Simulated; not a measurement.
# Rb2O4H6, r2SCAN: a self-consistent calculation at fixed positions

Program: an electronic-structure code (development build), plane waves with its own PAW datasets. The cell is a known structure type with other elements put in, at an estimated volume. It was generated, and needn't be a real material.

## Input

Lengths are in Å, energies in eV and positions fractional. Keys for the starting density, mixing and convergence are left out.

```yaml
crystal:
  lattice:
    - [0.0, 4.262062, 0.0]
    - [4.262062, 0.0, 0.0]
    - [2.131031, 2.131031, -7.522896]
  atoms:
    - { symbol: Rb, position: [0.875, 0.125, 0.75] }
    - { symbol: Rb, position: [0.125, 0.875, 0.25] }
    - { symbol: O, position: [0.706, 0.456, 0.088] }
    - { symbol: O, position: [0.456, 0.706, 0.588] }
    - { symbol: O, position: [0.294, 0.544, 0.912] }
    - { symbol: O, position: [0.544, 0.294, 0.412] }
    - { symbol: H, position: [0.625, 0.375, 0.25] }
    - { symbol: H, position: [0.375, 0.625, 0.75] }
    - { symbol: H, position: [0.5, 0.5, 0.0] }
    - { symbol: H, position: [0.5, 0.0, 0.5] }
    - { symbol: H, position: [0.0, 0.5, 0.0] }
    - { symbol: H, position: [0.5, 0.5, 0.5] }
kpoints:
  mp_grid: { grid: [5, 5, 3], shift: [0.0, 0.0, 0.5] }
magnetization:
  spin_polarized: false
scf:
  occupations: { method: cold, width: 0.0394 }
  lower_state_search: "off"
hamiltonian:
  pseudopotentials: { kind: paw }
  xc: r2scan
basis:
  ecutwfc: 500
```

## Result

- Free energy: -8929.6477 eV per cell, -744.1373 eV per atom (its zero depends on the PAW datasets)
- Energy extrapolated to zero smearing: -8929.6477 eV per cell
- Valence electrons: 48
- k-points at the start of the run: 24
- Spin: not polarised

Electrons near each atom are the smooth valence density's integral over a sphere (radii in Å: Rb 1.40, O 0.95, H 0.66). The spheres may overlap, only waves up to 11 Å⁻¹ are summed, and the values aren't ionic charges.

| Atom | Electrons |
|---|---|
| Rb 1 | 7.45 |
| Rb 2 | 7.45 |
| O 3 | 5.83 |
| O 4 | 5.83 |
| O 5 | 5.83 |
| O 6 | 5.83 |
| H 7 | 0.81 |
| H 8 | 0.81 |
| H 9 | 0.74 |
| H 10 | 0.74 |
| H 11 | 0.74 |
| H 12 | 0.74 |

Long-wave Fourier components of the smooth valence density, as the integral over the cell of the density times exp(-iG·r), in electrons:

| h k l | d, Å | Re | Im |
|---|---|---|---|
| 0 1 0 | 4.101 | -7.30 | 0.00 |
| 0 1 1 | 4.101 | -7.30 | 0.00 |
| 1 0 0 | 4.101 | -7.30 | 0.00 |
| 1 0 1 | 4.101 | 7.30 | 0.00 |
| 0 0 2 | 3.761 | -0.03 | 0.00 |
| 0 1 2 | 3.248 | -6.13 | 0.00 |
| 0 1 -1 | 3.248 | -6.13 | 0.00 |
| 1 0 2 | 3.248 | -6.13 | 0.00 |
| 1 0 -1 | 3.248 | 6.13 | 0.00 |
| 1 1 0 | 2.798 | 17.7 | 0.00 |
| 1 1 2 | 2.798 | -17.7 | 0.00 |
| 1 -1 1 | 2.798 | -17.7 | 0.00 |
| 1 -1 -1 | 2.798 | 17.7 | 0.00 |
| 0 1 3 | 2.458 | -13.8 | 0.00 |

This state isn't known to be the ground state.
